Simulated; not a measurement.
# As2Rh2Ca, PBE with spin-orbit coupling: a self-consistent calculation at fixed positions

Program: an electronic-structure code (development build), plane waves with its own PAW datasets. The cell is a crystal's, with a point defect. It was generated, and needn't be a real material.

## Input

Lengths are in Å, energies in eV and positions fractional. Keys for the starting density, mixing and convergence are left out.

```yaml
crystal:
  lattice:
    - [2.088976, 3.616976, -0.010211]
    - [-2.08538, 3.614899, 0.001788]
    - [-0.019713, -0.007989, 6.868233]
  atoms:
    - { symbol: As, position: [0.979742, 0.032334, 0.006794] }
    - { symbol: Rh, position: [0.339425, 0.299828, 0.620044] }
    - { symbol: Rh, position: [0.685958, 0.67279, 0.379922] }
    - { symbol: As, position: [0.311222, 0.318333, 0.236299] }
    - { symbol: Ca, position: [0.711057, 0.625897, 0.747793] }
kpoints:
  mp_grid: { grid: [5, 5, 3], shift: [0.5, 0.0, 0.0] }
magnetization:
  noncollinear: true
  spin_orbit: true
scf:
  occupations: { method: methfessel_paxton, width: 0.183 }
hamiltonian:
  pseudopotentials: { kind: paw_fr }
  xc: pbe
basis:
  ecutwfc: 420
```

## Result

- Free energy: -24337.0906 eV per cell, -4867.4181 eV per atom (its zero depends on the PAW datasets)
- Energy extrapolated to zero smearing: -24337.0931 eV per cell
- Valence electrons: 74
- k-points at the start of the run: 38
- Spin: spinor wavefunctions, with every site's spin moment under 0.01 μB

Electrons near each atom are the smooth valence density's integral over a sphere (radii in Å: As 1.40, Rh 1.40, Ca 1.40). The spheres may overlap, only waves up to 11 Å⁻¹ are summed, and the values aren't ionic charges.

| Atom | Electrons |
|---|---|
| As 1 | 13.81 |
| Rh 2 | 16.25 |
| Rh 3 | 16.19 |
| As 4 | 13.97 |
| Ca 5 | 9.00 |

Long-wave Fourier components of the smooth valence density, as the integral over the cell of the density times exp(-iG·r), in electrons:

| h k l | d, Å | Re | Im |
|---|---|---|---|
| 0 0 1 | 6.868 | -7.85 | -5.47 |
| 1 0 0 | 3.617 | -5.98 | -1.67 |
| 1 1 0 | 3.616 | -15.5 | 1.60 |
| 0 1 0 | 3.614 | -7.76 | -8.58 |
| 0 0 2 | 3.434 | -4.57 | -3.04 |
| 1 0 -1 | 3.208 | 19.3 | -1.11 |
| 0 1 1 | 3.203 | 16.7 | -1.55 |
| 1 1 -1 | 3.203 | 19.6 | -3.49 |
| 1 1 1 | 3.196 | 21.0 | 3.49 |
| 0 1 -1 | 3.193 | 15.7 | -3.34 |
| 1 0 1 | 3.192 | 15.9 | 0.71 |
| 1 0 -2 | 2.498 | 29.5 | 3.32 |
| 0 1 2 | 2.494 | -2.80 | 1.21 |
| 1 1 -2 | 2.493 | 1.66 | -3.29 |

This state isn't known to be the ground state.
